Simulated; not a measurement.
# Lu4S8Mg2, PBE: a self-consistent calculation at fixed positions

Program: an electronic-structure code (development build), plane waves with its own PAW datasets. The cell is disordered. It was generated, and needn't be a real material.

## Input

Lengths are in Å, energies in eV and positions fractional. Keys for the starting density, mixing and convergence are left out.

```yaml
crystal:
  lattice:
    - [8.103402, -0.73747, -1.190721]
    - [1.881175, 5.860472, -3.210767]
    - [-0.183044, 1.946918, 5.939276]
  atoms:
    - { symbol: Lu, position: [0.874995, 0.440226, 0.135559] }
    - { symbol: Lu, position: [0.395136, 0.624389, 0.51327] }
    - { symbol: Lu, position: [0.131066, 0.659159, 0.904917] }
    - { symbol: Lu, position: [0.771665, 0.24087, 0.582358] }
    - { symbol: S, position: [0.105466, 0.318466, 0.541892] }
    - { symbol: S, position: [0.157938, 0.02893, 0.741953] }
    - { symbol: S, position: [0.252862, 0.317898, 0.179218] }
    - { symbol: S, position: [0.505776, 0.485682, 0.958896] }
    - { symbol: S, position: [0.788544, 0.860332, 0.015333] }
    - { symbol: S, position: [0.411676, 0.188908, 0.521314] }
    - { symbol: S, position: [0.303171, 0.949207, 0.221594] }
    - { symbol: S, position: [0.017826, 0.876657, 0.335057] }
    - { symbol: Mg, position: [0.641981, 0.843402, 0.359238] }
    - { symbol: Mg, position: [0.472815, 0.079818, 0.924689] }
kpoints:
  mp_grid: { grid: [3, 3, 3], shift: [0.0, 0.0, 0.5] }
magnetization:
  spin_polarized: false
scf:
  occupations: { method: fermi_dirac }
  lower_state_search: "off"
hamiltonian:
  pseudopotentials: { kind: paw }
  xc: pbe
basis:
  ecutwfc: 420
```

## Result

- Free energy: -69999.2582 eV per cell, -4999.9470 eV per atom (its zero depends on the PAW datasets)
- Energy extrapolated to zero smearing: -69999.1249 eV per cell
- Valence electrons: 168
- k-points at the start of the run: 14
- Spin: not polarised

Electrons near each atom are the smooth valence density's integral over a sphere (radii in Å: Lu 1.40, S 1.32, Mg 1.40). The spheres may overlap, only waves up to 11 Å⁻¹ are summed, and the values aren't ionic charges.

| Atom | Electrons |
|---|---|
| Lu 1 | 22.66 |
| Lu 2 | 22.65 |
| Lu 3 | 22.65 |
| Lu 4 | 22.65 |
| S 5 | 5.25 |
| S 6 | 5.18 |
| S 7 | 5.30 |
| S 8 | 5.17 |
| S 9 | 5.23 |
| S 10 | 5.31 |
| S 11 | 5.27 |
| S 12 | 5.13 |
| Mg 13 | 8.85 |
| Mg 14 | 8.79 |

Long-wave Fourier components of the smooth valence density, as its integral over the cell times exp(-iG·r), in electrons:

| h k l | d, Å | Re | Im |
|---|---|---|---|
| 1 0 0 | 7.849 | 3.99 | -2.40 |
| 0 1 0 | 6.639 | -25.9 | 1.03 |
| 0 0 1 | 6.072 | -5.86 | -0.13 |
| 1 1 0 | 5.767 | 18.4 | -0.82 |
| 1 0 -1 | 5.208 | 13.4 | -3.08 |
| 0 1 -1 | 4.835 | -11.9 | 7.89 |
| 1 1 -1 | 4.785 | -13.9 | -13.3 |
| 1 -1 0 | 4.575 | -44.0 | 8.51 |
| 1 0 1 | 4.479 | 38.1 | -10.1 |
| 0 1 1 | 4.194 | -3.79 | 16.6 |
| 2 0 0 | 3.925 | -11.1 | 18.4 |
| 2 1 0 | 3.782 | 16.9 | -4.44 |
| 1 1 1 | 3.761 | -54.8 | 35.5 |
| 1 -1 1 | 3.667 | -15.5 | -45.9 |

This state isn't known to be the ground state.
